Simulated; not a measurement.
# InNDy3Hg6Ce2, r2SCAN: a self-consistent calculation at fixed positions

Program: an electronic-structure code (development build), plane waves with its own PAW datasets. The cell is a stack of two films. It was generated, and needn't be a real material.

## Input

Lengths are in Å, energies in eV and positions fractional. Keys for the starting density, mixing and convergence are left out.

```yaml
crystal:
  lattice:
    - [4.42549, -0.06002, 0.036388]
    - [0.06002, -4.430231, -0.127639]
    - [0.109501, 0.384106, 14.088989]
  atoms:
    - { symbol: In, position: [0.211475, 0.421122, 0.265841] }
    - { symbol: "N", position: [0.706327, 0.911323, 0.096646] }
    - { symbol: Dy, position: [0.226755, 0.94011, 0.097572] }
    - { symbol: Dy, position: [0.718971, 0.901797, 0.258103] }
    - { symbol: Dy, position: [0.735317, 0.378871, 0.090118] }
    - { symbol: Hg, position: [0.806739, 0.976798, 0.598475] }
    - { symbol: Hg, position: [0.81313, 0.942557, 0.900369] }
    - { symbol: Hg, position: [0.304752, 0.939256, 0.438934] }
    - { symbol: Hg, position: [0.273099, 0.934163, 0.738574] }
    - { symbol: Hg, position: [0.320761, 0.433695, 0.594176] }
    - { symbol: Hg, position: [0.315379, 0.460511, 0.896703] }
    - { symbol: Ce, position: [0.805138, 0.447312, 0.431768] }
    - { symbol: Ce, position: [0.787926, 0.447218, 0.751579] }
kpoints:
  mp_grid: { grid: [4, 4, 2], shift: [0.5, 0.0, 0.5] }
magnetization:
  spin_polarized: false
scf:
  occupations: { method: fermi_dirac }
  lower_state_search: standard
hamiltonian:
  pseudopotentials: { kind: paw }
  xc: r2scan
basis:
  ecutwfc: 500
```

## Result

- Free energy: -133987.1067 eV per cell, -10306.7005 eV per atom (its zero depends on the PAW datasets)
- Energy extrapolated to zero smearing: -133986.4794 eV per cell
- Valence electrons: 222
- k-points at the start of the run: 16
- Spin: not polarised

Electrons near each atom are the smooth valence density's integral over a sphere (radii in Å: In 1.40, N 1.02, Dy 1.40, Hg 1.40, Ce 1.40). The spheres may overlap, only waves up to 11 Å⁻¹ are summed, and the values aren't ionic charges.

| Atom | Electrons |
|---|---|
| In 1 | 11.76 |
| N 2 | 5.09 |
| Dy 3 | 18.21 |
| Dy 4 | 18.07 |
| Dy 5 | 18.20 |
| Hg 6 | 18.78 |
| Hg 7 | 18.70 |
| Hg 8 | 18.76 |
| Hg 9 | 18.78 |
| Hg 10 | 18.77 |
| Hg 11 | 18.71 |
| Ce 12 | 9.42 |
| Ce 13 | 9.46 |

Long-wave Fourier components of the smooth valence density, as its integral over the cell times exp(-iG·r), in electrons:

| h k l | d, Å | Re | Im |
|---|---|---|---|
| 0 0 1 | 14.070 | 3.64 | 7.81 |
| 0 0 2 | 7.035 | 1.12 | -15.2 |
| 0 0 3 | 4.690 | -10.7 | 6.14 |
| 0 1 0 | 4.424 | 26.8 | 6.59 |
| 1 0 0 | 4.424 | -5.93 | -5.90 |
| 0 1 -1 | 4.290 | -5.57 | 1.61 |
| 1 0 1 | 4.241 | 16.3 | 13.1 |
| 1 0 -1 | 4.200 | -9.29 | 12.4 |
| 0 1 1 | 4.154 | -2.26 | -4.50 |
| 0 1 -2 | 3.844 | 4.51 | -2.03 |
| 1 0 2 | 3.774 | 5.70 | -0.95 |
| 1 0 -2 | 3.716 | -8.92 | -0.22 |
| 0 1 2 | 3.653 | -12.3 | -13.5 |
| 0 0 4 | 3.518 | -26.7 | -7.69 |

This state isn't known to be the ground state.
